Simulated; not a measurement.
# RbTaO3, BLYP: a self-consistent calculation at fixed positions

Program: an electronic-structure code (development build), plane waves with its own PAW datasets. The cell is a known structure type with other elements put in, at an estimated volume. It was generated, and needn't be a real material.

## Input

Lengths are in Å, energies in eV and positions fractional. Keys for the starting density, mixing and convergence are left out.

```yaml
crystal:
  lattice:
    - [-4.012282, 0.0, 0.0]
    - [0.0, -2.926292, 2.947221]
    - [0.0, 2.926292, 2.947221]
  atoms:
    - { symbol: Rb, position: [0.0, 0.0, 0.0] }
    - { symbol: Ta, position: [0.5, 0.5206, 0.5206] }
    - { symbol: O, position: [0.0, 0.4644, 0.4644] }
    - { symbol: O, position: [0.5, 0.9632, 0.4906] }
    - { symbol: O, position: [0.5, 0.4906, 0.9632] }
kpoints:
  mp_grid: { grid: [5, 4, 4], shift: [0.5, 0.5, 0.5] }
magnetization:
  spin_polarized: false
scf:
  occupations: { method: fermi_dirac, width: 0.0862 }
  lower_state_search: "off"
hamiltonian:
  pseudopotentials: { kind: paw }
  xc: blyp
basis:
  ecutwfc: 420
```

## Result

- Free energy: -14949.7323 eV per cell, -2989.9465 eV per atom (its zero depends on the PAW datasets)
- Energy extrapolated to zero smearing: -14949.7323 eV per cell
- Valence electrons: 40
- k-points at the start of the run: 18
- Spin: not polarised

Electrons near each atom are the smooth valence density's integral over a sphere (radii in Å: Rb 1.40, Ta 1.40, O 0.95). The spheres may overlap, only waves up to 11 Å⁻¹ are summed, and the values aren't ionic charges.

| Atom | Electrons |
|---|---|
| Rb 1 | 7.57 |
| Ta 2 | 11.87 |
| O 3 | 5.76 |
| O 4 | 5.78 |
| O 5 | 5.78 |

Long-wave Fourier components of the smooth valence density, as the integral over the cell of the density times exp(-iG·r), in electrons:

| h k l | d, Å | Re | Im |
|---|---|---|---|
| 0 0 1 | 4.153 | -7.91 | 0.87 |
| 0 1 0 | 4.153 | -7.91 | 0.87 |
| 1 0 0 | 4.012 | -7.82 | 0.00 |
| 0 1 1 | 2.947 | 5.63 | -2.33 |
| 0 1 -1 | 2.926 | 5.94 | 0.00 |
| 1 0 1 | 2.886 | 5.84 | -2.58 |
| 1 0 -1 | 2.886 | 5.84 | 2.58 |
| 1 1 0 | 2.886 | 5.84 | -2.58 |
| 1 -1 0 | 2.886 | 5.84 | 2.58 |
| 1 1 1 | 2.375 | 8.83 | 5.07 |
| 1 -1 -1 | 2.375 | 8.83 | -5.07 |
| 1 1 -1 | 2.364 | 9.20 | 0.00 |
| 1 -1 1 | 2.364 | 9.20 | 0.00 |
| 0 0 2 | 2.077 | 14.7 | 2.30 |

This state isn't known to be the ground state.
